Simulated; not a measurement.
# F6CrCs2, r2SCAN: a self-consistent calculation at fixed positions

Program: an electronic-structure code (development build), plane waves with its own PAW datasets. The cell is disordered. It was generated, and needn't be a real material.

## Input

Lengths are in Å, energies in eV and positions fractional. Keys for the starting density, mixing and convergence are left out.

```yaml
crystal:
  lattice:
    - [5.579094, -1.263972, -0.896671]
    - [-0.016911, 6.56036, 0.511542]
    - [0.448458, -0.815005, 5.529736]
  atoms:
    - { symbol: F, position: [0.049038, 0.386366, 0.162414] }
    - { symbol: F, position: [0.241112, 0.342415, 0.830997] }
    - { symbol: F, position: [0.44736, 0.139232, 0.761943] }
    - { symbol: F, position: [0.115928, 0.466391, 0.473529] }
    - { symbol: F, position: [0.323029, 0.688902, 0.231041] }
    - { symbol: F, position: [0.208599, 0.728701, 0.93621] }
    - { symbol: Cr, position: [0.886934, 0.446093, 0.805044] }
    - { symbol: Cs, position: [0.937235, 0.935903, 0.586738] }
    - { symbol: Cs, position: [0.527535, 0.308899, 0.278348] }
kpoints:
  mp_grid: { grid: [3, 3, 3], shift: [0.0, 0.5, 0.0] }
magnetization:
  spin_polarized: false
scf:
  occupations: { method: cold, width: 0.2225 }
  lower_state_search: "off"
hamiltonian:
  pseudopotentials: { kind: paw }
  xc: r2scan
basis:
  ecutwfc: 500
```

## Result

- Free energy: -19604.0854 eV per cell, -2178.2317 eV per atom (its zero depends on the PAW datasets)
- Energy extrapolated to zero smearing: -19604.0935 eV per cell
- Valence electrons: 74
- k-points at the start of the run: 14
- Spin: not polarised

Electrons near each atom are the smooth valence density's integral over a sphere (radii in Å: F 0.96, Cr 1.40, Cs 1.40). The spheres may overlap, only waves up to 11 Å⁻¹ are summed, and the values aren't ionic charges.

| Atom | Electrons |
|---|---|
| F 1 | 6.59 |
| F 2 | 6.59 |
| F 3 | 6.62 |
| F 4 | 6.58 |
| F 5 | 6.53 |
| F 6 | 6.54 |
| Cr 7 | 12.51 |
| Cs 8 | 6.66 |
| Cs 9 | 6.67 |

Long-wave Fourier components of the smooth valence density, as its integral over the cell times exp(-iG·r), in electrons:

| h k l | d, Å | Re | Im |
|---|---|---|---|
| 0 1 0 | 6.380 | -22.2 | -11.5 |
| 1 0 0 | 5.621 | 12.7 | -16.5 |
| 0 0 1 | 5.584 | 5.16 | 10.1 |
| 1 -1 0 | 4.819 | -19.1 | 2.90 |
| 0 1 -1 | 4.381 | -13.0 | -2.16 |
| 1 0 -1 | 4.090 | 3.83 | -12.2 |
| 0 1 1 | 4.043 | 1.36 | 2.98 |
| 1 0 1 | 3.845 | -5.01 | 0.66 |
| 1 1 0 | 3.797 | -9.64 | 6.55 |
| 1 -1 1 | 3.663 | 2.96 | -2.24 |
| 1 -1 -1 | 3.633 | -20.5 | -0.67 |
| 1 1 -1 | 3.280 | -0.43 | 6.80 |
| 0 2 0 | 3.190 | 0.33 | 12.8 |
| 1 -2 0 | 3.107 | 19.1 | -5.42 |

This state isn't known to be the ground state.
